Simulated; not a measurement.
# Pt2Se8Cu2, a composed functional: a self-consistent calculation at fixed positions

Program: an electronic-structure code (development build), plane waves with its own PAW datasets. The cell is a known structure type with other elements put in, then strained and with its atoms displaced. It was generated, and needn't be a real material.

## Input

Lengths are in Å, energies in eV and positions fractional. Keys for the starting density, mixing and convergence are left out.

```yaml
crystal:
  lattice:
    - [4.267692, -0.007503, 0.004558]
    - [-0.01294, 7.360747, -0.015531]
    - [-0.456425, -0.016045, 8.049583]
  atoms:
    - { symbol: Pt, position: [0.505285, 0.00345, 0.006294] }
    - { symbol: Pt, position: [0.50182, 0.493172, 0.997289] }
    - { symbol: Se, position: [0.070729, 0.265158, 0.638494] }
    - { symbol: Se, position: [0.928297, 0.747561, 0.367057] }
    - { symbol: Se, position: [0.398376, 0.001631, 0.690427] }
    - { symbol: Se, position: [0.584172, 0.501277, 0.309376] }
    - { symbol: Se, position: [0.58501, 0.994932, 0.305215] }
    - { symbol: Se, position: [0.417908, 0.492185, 0.693655] }
    - { symbol: Cu, position: [0.966125, 0.255582, 0.338541] }
    - { symbol: Cu, position: [0.017318, 0.751581, 0.657025] }
    - { symbol: Se, position: [0.136099, 0.265523, 0.0563] }
    - { symbol: Se, position: [0.844481, 0.747815, 0.938298] }
kpoints:
  mp_grid: { grid: [4, 3, 3], shift: [0.5, 0.0, 0.0] }
magnetization:
  spin_polarized: false
scf:
  occupations: { method: fermi_dirac }
  lower_state_search: "off"
hamiltonian:
  pseudopotentials: { kind: paw }
  xc:
    exchange: { pbe: { weight: 1.0, kappa: 0.465, mu: 0.2046 } }
    correlation: lda
basis:
  ecutwfc: 420
```

## Result

- Free energy: -82381.3457 eV per cell, -6865.1121 eV per atom (its zero depends on the PAW datasets)
- Energy extrapolated to zero smearing: -82381.1989 eV per cell
- Valence electrons: 202
- k-points at the start of the run: 18
- Spin: not polarised

Electrons near each atom are the smooth valence density's integral over a sphere (radii in Å: Pt 1.40, Se 1.40, Cu 1.40). The spheres may overlap, only waves up to 11 Å⁻¹ are summed, and the values aren't ionic charges.

| Atom | Electrons |
|---|---|
| Pt 1 | 17.02 |
| Pt 2 | 17.13 |
| Se 3 | 15.13 |
| Se 4 | 15.08 |
| Se 5 | 15.04 |
| Se 6 | 15.11 |
| Se 7 | 15.12 |
| Se 8 | 15.20 |
| Cu 9 | 18.59 |
| Cu 10 | 18.62 |
| Se 11 | 15.18 |
| Se 12 | 15.14 |

Long-wave Fourier components of the smooth valence density, as its integral over the cell times exp(-iG·r), in electrons:

| h k l | d, Å | Re | Im |
|---|---|---|---|
| 0 0 1 | 8.050 | 0.77 | 0.13 |
| 0 1 0 | 7.361 | -3.68 | -1.20 |
| 0 1 -1 | 5.444 | 16.9 | -0.96 |
| 0 1 1 | 5.421 | -17.1 | -2.65 |
| 1 0 0 | 4.261 | -0.08 | 2.35 |
| 0 0 2 | 4.025 | -9.23 | -0.40 |
| 1 0 -1 | 3.856 | -58.4 | -0.29 |
| 1 -1 0 | 3.694 | 23.4 | -0.05 |
| 1 0 1 | 3.682 | 0.90 | 1.63 |
| 1 1 0 | 3.682 | -26.7 | 0.28 |
| 0 2 0 | 3.680 | -5.75 | 7.44 |
| 0 1 -2 | 3.538 | 11.2 | 1.80 |
| 0 1 2 | 3.525 | -12.6 | -0.85 |
| 1 -1 -1 | 3.417 | -4.02 | -1.21 |

This state isn't known to be the ground state.
